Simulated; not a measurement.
# OSn2Rh3Ho3, LDA: a self-consistent calculation at fixed positions

Program: an electronic-structure code (development build), plane waves with its own PAW datasets. The cell is a crystal's, with a point defect. It was generated, and needn't be a real material.

## Input

Lengths are in Å, energies in eV and positions fractional. Keys for the starting density, mixing and convergence are left out.

```yaml
crystal:
  lattice:
    - [3.774659, 6.532305, 0.084897]
    - [-3.502557, 6.375207, 0.23195]
    - [-0.073497, 0.091429, 3.799722]
  atoms:
    - { symbol: O, position: [0.737729, 0.261404, 0.498882] }
    - { symbol: Sn, position: [0.260232, 0.995778, 0.524168] }
    - { symbol: Sn, position: [0.003847, 0.73329, 0.49202] }
    - { symbol: Rh, position: [0.999058, 0.007543, 0.01123] }
    - { symbol: Ho, position: [0.411302, 0.583999, 0.014897] }
    - { symbol: Ho, position: [0.584955, 0.998, 1.8e-05] }
    - { symbol: Ho, position: [0.998842, 0.397986, 0.977107] }
    - { symbol: Rh, position: [0.320035, 0.333297, 0.491962] }
    - { symbol: Rh, position: [0.662669, 0.676227, 0.50349] }
kpoints:
  mp_grid: { grid: [3, 3, 5], shift: [0.5, 0.0, 0.5] }
magnetization:
  spin_polarized: false
scf:
  occupations: { method: fermi_dirac }
  lower_state_search: "off"
hamiltonian:
  pseudopotentials: { kind: paw }
  xc: lda
total_charge: -1
basis:
  ecutwfc: 420
```

## Result

- Free energy: -64432.0691 eV per cell, -7159.1188 eV per atom (its zero depends on the PAW datasets)
- Energy extrapolated to zero smearing: -64431.0265 eV per cell
- Valence electrons: 149
- k-points at the start of the run: 23
- Spin: not polarised

Electrons near each atom are the smooth valence density's integral over a sphere (radii in Å: O 0.95, Sn 1.40, Rh 1.40, Ho 1.40). The spheres may overlap, only waves up to 11 Å⁻¹ are summed, and the values aren't ionic charges.

| Atom | Electrons |
|---|---|
| O 1 | 5.35 |
| Sn 2 | 12.58 |
| Sn 3 | 12.53 |
| Rh 4 | 16.32 |
| Ho 5 | 19.06 |
| Ho 6 | 19.13 |
| Ho 7 | 19.14 |
| Rh 8 | 16.42 |
| Rh 9 | 16.37 |

Long-wave Fourier components of the smooth valence density, as its integral over the cell times exp(-iG·r), in electrons:

| h k l | d, Å | Re | Im |
|---|---|---|---|
| 1 0 0 | 6.453 | -1.50 | -7.79 |
| 1 1 0 | 6.443 | -9.81 | -2.48 |
| 0 1 0 | 6.214 | -1.15 | 4.92 |
| 0 0 1 | 3.794 | 9.47 | 0.47 |
| 2 1 0 | 3.772 | 9.49 | -14.4 |
| 1 -1 0 | 3.634 | 11.8 | 13.7 |
| 1 2 0 | 3.628 | 4.72 | 12.0 |
| 1 1 1 | 3.343 | 15.0 | -5.02 |
| 0 1 1 | 3.327 | 7.17 | -6.05 |
| 1 0 -1 | 3.287 | 4.43 | 2.62 |
| 1 0 1 | 3.254 | 4.16 | 6.53 |
| 2 0 0 | 3.227 | 21.7 | -0.89 |
| 2 2 0 | 3.222 | 15.3 | 0.17 |
| 1 1 -1 | 3.200 | 7.12 | 2.36 |

This state isn't known to be the ground state.
